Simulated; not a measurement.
# Mn2I4, PBE with spin-orbit coupling: a self-consistent calculation at fixed positions

Program: an electronic-structure code (development build), plane waves with its own PAW datasets. The cell is strained, with displaced atoms. It was generated, and needn't be a real material.

## Input

Lengths are in Å, energies in eV and positions fractional. Keys for the starting density, mixing and convergence are left out.

```yaml
crystal:
  lattice:
    - [6.531848, 3.584171, -0.14671]
    - [-2.199163, 3.622069, -0.111903]
    - [4.336974, -0.247258, 6.761456]
  atoms:
    - { symbol: Mn, position: [0.977938, 0.953372, 0.994297] }
    - { symbol: Mn, position: [0.512436, 0.535922, 0.001324] }
    - { symbol: I, position: [0.082209, 0.646559, 0.259844] }
    - { symbol: I, position: [0.539799, 0.064549, 0.242172] }
    - { symbol: I, position: [0.462935, 0.90792, 0.760965] }
    - { symbol: I, position: [0.952107, 0.396625, 0.783861] }
kpoints:
  mp_grid: { grid: [3, 5, 3], shift: [0.0, 0.0, 0.5] }
magnetization:
  noncollinear: true
  spin_orbit: true
scf:
  occupations: { method: fermi_dirac }
hamiltonian:
  pseudopotentials: { kind: paw_fr }
  xc: pbe
basis:
  ecutwfc: 420
```

## Result

- Free energy: -37858.8117 eV per cell, -6309.8020 eV per atom (its zero depends on the PAW datasets)
- Energy extrapolated to zero smearing: -37858.5702 eV per cell
- Valence electrons: 98
- k-points at the start of the run: 23
- Spin: spinor wavefunctions, with every site's spin moment under 0.01 μB

Electrons near each atom are the smooth valence density's integral over a sphere (radii in Å: Mn 1.40, I 1.40). The spheres may overlap, only waves up to 11 Å⁻¹ are summed, and the values aren't ionic charges.

| Atom | Electrons |
|---|---|
| Mn 1 | 14.02 |
| Mn 2 | 14.09 |
| I 3 | 15.02 |
| I 4 | 15.07 |
| I 5 | 15.02 |
| I 6 | 15.09 |

Long-wave Fourier components of the smooth valence density, as its integral over the cell times exp(-iG·r), in electrons:

| h k l | d, Å | Re | Im |
|---|---|---|---|
| 0 0 1 | 6.767 | 31.5 | 0.01 |
| 1 0 0 | 6.637 | -1.85 | 0.23 |
| 1 0 1 | 6.406 | -4.25 | 5.71 |
| 0 1 -1 | 4.101 | -6.07 | 6.91 |
| 0 1 0 | 3.975 | 4.16 | 10.5 |
| 1 0 -1 | 3.931 | 4.10 | 2.40 |
| 1 0 2 | 3.788 | 2.04 | 11.6 |
| 1 -1 1 | 3.750 | 5.54 | 2.14 |
| 2 0 1 | 3.719 | -2.35 | 7.51 |
| 1 1 0 | 3.606 | -4.28 | 2.11 |
| 0 0 2 | 3.384 | -21.0 | 7.03 |
| 1 -1 2 | 3.319 | 60.4 | -6.37 |
| 2 0 0 | 3.319 | 55.3 | -2.25 |
| 1 1 -1 | 3.275 | -15.5 | 1.90 |

A later search on this cell and these settings reached a state 790 meV per atom lower, so the state above isn't the ground state.
